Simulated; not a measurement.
# SrTiO3, r2SCAN: a self-consistent calculation at fixed positions

Program: an electronic-structure code (development build), plane waves with its own PAW datasets. The cell is disordered. It was generated, and needn't be a real material.

## Input

Lengths are in Å, energies in eV and positions fractional. Keys for the starting density, mixing and convergence are left out.

```yaml
crystal:
  lattice:
    - [3.883165, -0.754823, -0.389803]
    - [2.740523, 3.669161, 0.269196]
    - [-0.213494, 0.062268, 3.712676]
  atoms:
    - { symbol: Sr, position: [0.437858, 0.90277, 0.773529] }
    - { symbol: Ti, position: [0.724968, 0.337518, 0.308044] }
    - { symbol: O, position: [0.86474, 0.833374, 0.375973] }
    - { symbol: O, position: [0.177688, 0.472291, 0.426914] }
    - { symbol: O, position: [0.212376, 0.445873, 0.920095] }
kpoints:
  mp_grid: { grid: [5, 5, 5], shift: [0.5, 0.0, 0.0] }
magnetization:
  spin_polarized: false
scf:
  occupations: { method: gaussian, width: 0.0134 }
  lower_state_search: "off"
hamiltonian:
  pseudopotentials: { kind: paw }
  xc: r2scan
basis:
  ecutwfc: 500
```

## Result

- Free energy: -7760.8221 eV per cell, -1552.1644 eV per atom (its zero depends on the PAW datasets)
- Energy extrapolated to zero smearing: -7760.8221 eV per cell
- Valence electrons: 40
- k-points at the start of the run: 63
- Spin: not polarised

Electrons near each atom are the smooth valence density's integral over a sphere (radii in Å: Sr 1.40, Ti 1.40, O 0.95). The spheres may overlap, only waves up to 11 Å⁻¹ are summed, and the values aren't ionic charges.

| Atom | Electrons |
|---|---|
| Sr 1 | 8.30 |
| Ti 2 | 11.05 |
| O 3 | 5.72 |
| O 4 | 5.68 |
| O 5 | 5.60 |

Long-wave Fourier components of the smooth valence density, as its integral over the cell times exp(-iG·r), in electrons:

| h k l | d, Å | Re | Im |
|---|---|---|---|
| 0 1 0 | 4.122 | -6.69 | -2.22 |
| 0 0 1 | 3.648 | -5.56 | -5.22 |
| 1 1 0 | 3.559 | -2.48 | 4.89 |
| 1 0 0 | 3.530 | -0.05 | 0.68 |
| 0 1 1 | 2.906 | -4.84 | 4.71 |
| 1 0 -1 | 2.821 | -13.5 | -0.04 |
| 1 1 -1 | 2.673 | -4.96 | 4.65 |
| 0 1 -1 | 2.586 | 4.89 | -5.35 |
| 1 1 1 | 2.438 | 1.84 | -8.28 |
| 1 0 1 | 2.324 | 6.40 | -8.37 |
| 1 2 0 | 2.262 | -2.72 | -10.1 |
| 1 -1 0 | 2.240 | -4.25 | 3.06 |
| 1 -1 -1 | 2.089 | 3.97 | 2.24 |
| 0 2 0 | 2.061 | 2.20 | 12.8 |

This state isn't known to be the ground state.
